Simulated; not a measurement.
# Cu2Si2Dy2, r2SCAN: a self-consistent calculation at fixed positions

Program: an electronic-structure code (development build), plane waves with its own PAW datasets. The cell is strained, with displaced atoms. It was generated, and needn't be a real material.

## Input

Lengths are in Å, energies in eV and positions fractional. Keys for the starting density, mixing and convergence are left out.

```yaml
crystal:
  lattice:
    - [2.028827, 3.488306, -5.8e-05]
    - [-1.965408, 3.451691, -0.012736]
    - [0.022677, -0.013213, 7.321513]
  atoms:
    - { symbol: Cu, position: [0.327659, 0.305479, 0.260358], spin: 1.0 }
    - { symbol: Cu, position: [0.671378, 0.703746, 0.739012], spin: 1.0 }
    - { symbol: Si, position: [0.348099, 0.336921, 0.761081] }
    - { symbol: Si, position: [0.566006, 0.684009, 0.255278] }
    - { symbol: Dy, position: [0.992404, 0.988477, 0.027184], spin: 5.0 }
    - { symbol: Dy, position: [0.025908, 0.010751, 0.515988], spin: 5.0 }
kpoints:
  mp_grid: { grid: [5, 5, 3], shift: [0.0, 0.0, 0.0] }
magnetization:
  spin_polarized: true
scf:
  occupations: { method: fermi_dirac }
hamiltonian:
  pseudopotentials: { kind: paw }
  xc: r2scan
basis:
  ecutwfc: 500
```

## Result

- Free energy: -35779.7146 eV per cell, -5963.2858 eV per atom (its zero depends on the PAW datasets)
- Energy extrapolated to zero smearing: -35779.6658 eV per cell
- Valence electrons: 86
- k-points at the start of the run: 38
- Spin: collinear
- Total spin moment of the cell: about 10.1 μB

Electrons near each atom are the smooth valence density's integral over a sphere (radii in Å: Cu 1.40, Si 1.40, Dy 1.40). The spheres may overlap, only waves up to 11 Å⁻¹ are summed, and the values aren't ionic charges. The spin moments are the program's own, from other spheres that don't overlap.

| Atom | Electrons | Spin moment, μB |
|---|---|---|
| Cu 1 | 19.14 | 0.01 |
| Cu 2 | 19.04 | 0.01 |
| Si 3 | 3.76 | -0.02 |
| Si 4 | 4.00 | -0.01 |
| Dy 5 | 17.87 | 4.91 |
| Dy 6 | 17.90 | 4.93 |

Long-wave Fourier components of the smooth valence density, as its integral over the cell times exp(-iG·r), in electrons:

| h k l | d, Å | Re | Im |
|---|---|---|---|
| 0 0 1 | 7.321 | -2.47 | -1.27 |
| 0 0 2 | 3.661 | -7.44 | -7.44 |
| 1 0 0 | 3.489 | 10.4 | -2.35 |
| 1 1 0 | 3.470 | 5.19 | -1.12 |
| 0 1 0 | 3.434 | 16.2 | 0.47 |
| 1 0 1 | 3.154 | -23.4 | 2.04 |
| 1 0 -1 | 3.145 | 25.3 | 3.09 |
| 1 1 -1 | 3.140 | -18.1 | 6.64 |
| 1 1 1 | 3.131 | 21.0 | 2.58 |
| 0 1 -1 | 3.118 | 26.1 | 1.82 |
| 0 1 1 | 3.100 | -25.1 | 1.36 |
| 1 0 2 | 2.530 | 37.2 | -6.73 |
| 1 1 -2 | 2.523 | 41.6 | 4.01 |
| 1 0 -2 | 2.521 | 31.0 | 4.89 |

This state isn't known to be the ground state. An open f shell has many self-consistent states, and a run often ends in a higher one.
